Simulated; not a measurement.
# Ti2Ge4, r2SCAN: a self-consistent calculation at fixed positions

Program: an electronic-structure code (development build), plane waves with its own PAW datasets. The cell matches entry 1539268 of the Crystallography Open Database, at 1.020 times its volume per atom.

## Input

Lengths are in Å, energies in eV and positions fractional. Keys for the starting density, mixing and convergence are left out.

```yaml
crystal:
  lattice:
    - [0.0, 2.531835, 4.325763]
    - [0.0, -2.531835, 4.325763]
    - [4.461666, 2.531835, 0.0]
  atoms:
    - { symbol: Ti, position: [0.0, 0.0, 0.0] }
    - { symbol: Ti, position: [0.25, 0.25, 0.5] }
    - { symbol: Ge, position: [0.667, 0.333, 0.666] }
    - { symbol: Ge, position: [0.333, 0.667, 0.334] }
    - { symbol: Ge, position: [0.583, 0.917, 0.834] }
    - { symbol: Ge, position: [0.917, 0.583, 0.166] }
kpoints:
  mp_grid: { grid: [5, 5, 4], shift: [0.0, 0.0, 0.5] }
magnetization:
  spin_polarized: false
scf:
  occupations: { method: fermi_dirac, width: 0.0122 }
  lower_state_search: "off"
hamiltonian:
  pseudopotentials: { kind: paw }
  xc: r2scan
basis:
  ecutwfc: 500
```

## Result

- Free energy: -22222.6327 eV per cell, -3703.7721 eV per atom (its zero depends on the PAW datasets)
- Energy extrapolated to zero smearing: -22222.6318 eV per cell
- Valence electrons: 80
- k-points at the start of the run: 30
- Spin: not polarised

Electrons near each atom are the smooth valence density's integral over a sphere (radii in Å: Ti 1.40, Ge 1.40). The spheres may overlap, only waves up to 11 Å⁻¹ are summed, and the values aren't ionic charges.

| Atom | Electrons |
|---|---|
| Ti 1 | 10.91 |
| Ti 2 | 10.91 |
| Ge 3 | 13.08 |
| Ge 4 | 13.08 |
| Ge 5 | 13.08 |
| Ge 6 | 13.08 |

Long-wave Fourier components of the smooth valence density, as its integral over the cell times exp(-iG·r), in electrons:

| h k l | d, Å | Re | Im |
|---|---|---|---|
| 0 1 0 | 3.925 | -2.23 | 2.23 |
| 0 1 -1 | 3.925 | -2.22 | -2.22 |
| 1 0 0 | 3.925 | -2.23 | 2.23 |
| 1 0 1 | 3.925 | -2.22 | -2.22 |
| 1 1 1 | 3.106 | -4.95 | 0.00 |
| 1 1 -1 | 3.106 | -4.95 | 0.00 |
| 0 1 1 | 2.459 | 23.1 | 23.1 |
| 0 1 -2 | 2.459 | 23.1 | -23.1 |
| 1 0 2 | 2.459 | 23.1 | -23.1 |
| 1 0 -1 | 2.459 | 23.1 | 23.1 |
| 1 2 0 | 2.413 | -2.51 | -2.51 |
| 1 2 -1 | 2.413 | -2.51 | 2.51 |
| 2 1 0 | 2.413 | -2.51 | -2.51 |
| 2 1 1 | 2.413 | -2.51 | 2.51 |

This state isn't known to be the ground state.
